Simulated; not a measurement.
# TeGa3, PBEsol: a self-consistent calculation at fixed positions

Program: an electronic-structure code (development build), plane waves with its own PAW datasets. The system is an isolated atom, molecule or cluster in a periodic box.

## Input

Lengths are in Å, energies in eV and positions fractional. Keys for the starting density, mixing and convergence are left out.

```yaml
crystal:
  lattice:
    - [18.456987, 0.0, 0.0]
    - [0.0, 18.456987, 0.0]
    - [0.0, 0.0, 18.456987]
  atoms:
    - { symbol: Te, position: [0.5, 0.5, 0.5] }
    - { symbol: Ga, position: [0.454894977, 0.5, 0.638658511] }
    - { symbol: Ga, position: [0.571025857, 0.5, 0.704556616] }
    - { symbol: Ga, position: [0.593714781, 0.611936694, 0.517483852] }
kpoints:
  mp_grid: { grid: [1, 1, 1], shift: [0.0, 0.0, 0.0] }
magnetization:
  spin_polarized: false
scf:
  occupations: { method: fermi_dirac }
  lower_state_search: "off"
hamiltonian:
  pseudopotentials: { kind: paw }
  xc: pbesol
basis:
  ecutwfc: 420
```

## Result

- Free energy: -18126.7622 eV per cell, -4531.6905 eV per atom (its zero depends on the PAW datasets)
- Energy extrapolated to zero smearing: -18126.6730 eV per cell
- Valence electrons: 55
- k-points at the start of the run: 1
- Spin: not polarised

Electrons near each atom are the smooth valence density's integral over a sphere (radii in Å: Te 1.40, Ga 1.40). The spheres may overlap, only waves up to 11 Å⁻¹ are summed, and the values aren't ionic charges.

| Atom | Electrons |
|---|---|
| Te 1 | 14.08 |
| Ga 2 | 11.76 |
| Ga 3 | 11.61 |
| Ga 4 | 11.59 |

Long-wave Fourier components of the smooth valence density, as its integral over the cell times exp(-iG·r), in electrons:

| h k l | d, Å | Re | Im |
|---|---|---|---|
| 0 0 1 | 18.457 | -40.4 | 23.4 |
| 0 1 0 | 18.457 | -51.2 | 8.23 |
| 1 0 0 | 18.457 | -50.3 | 9.01 |
| 0 1 1 | 13.051 | 36.0 | -30.9 |
| 0 1 -1 | 13.051 | 37.8 | 14.7 |
| 1 0 1 | 13.051 | 33.8 | -27.6 |
| 1 0 -1 | 13.051 | 40.4 | 15.1 |
| 1 1 0 | 13.051 | 42.6 | -14.0 |
| 1 -1 0 | 13.051 | 51.6 | -0.47 |
| 1 1 1 | 10.656 | -25.8 | 31.4 |
| 1 1 -1 | 10.656 | -33.5 | -9.16 |
| 1 -1 1 | 10.656 | -36.2 | 19.2 |
| 1 -1 -1 | 10.656 | -40.9 | -23.4 |
| 0 0 2 | 9.229 | 14.7 | -21.5 |

This state isn't known to be the ground state.
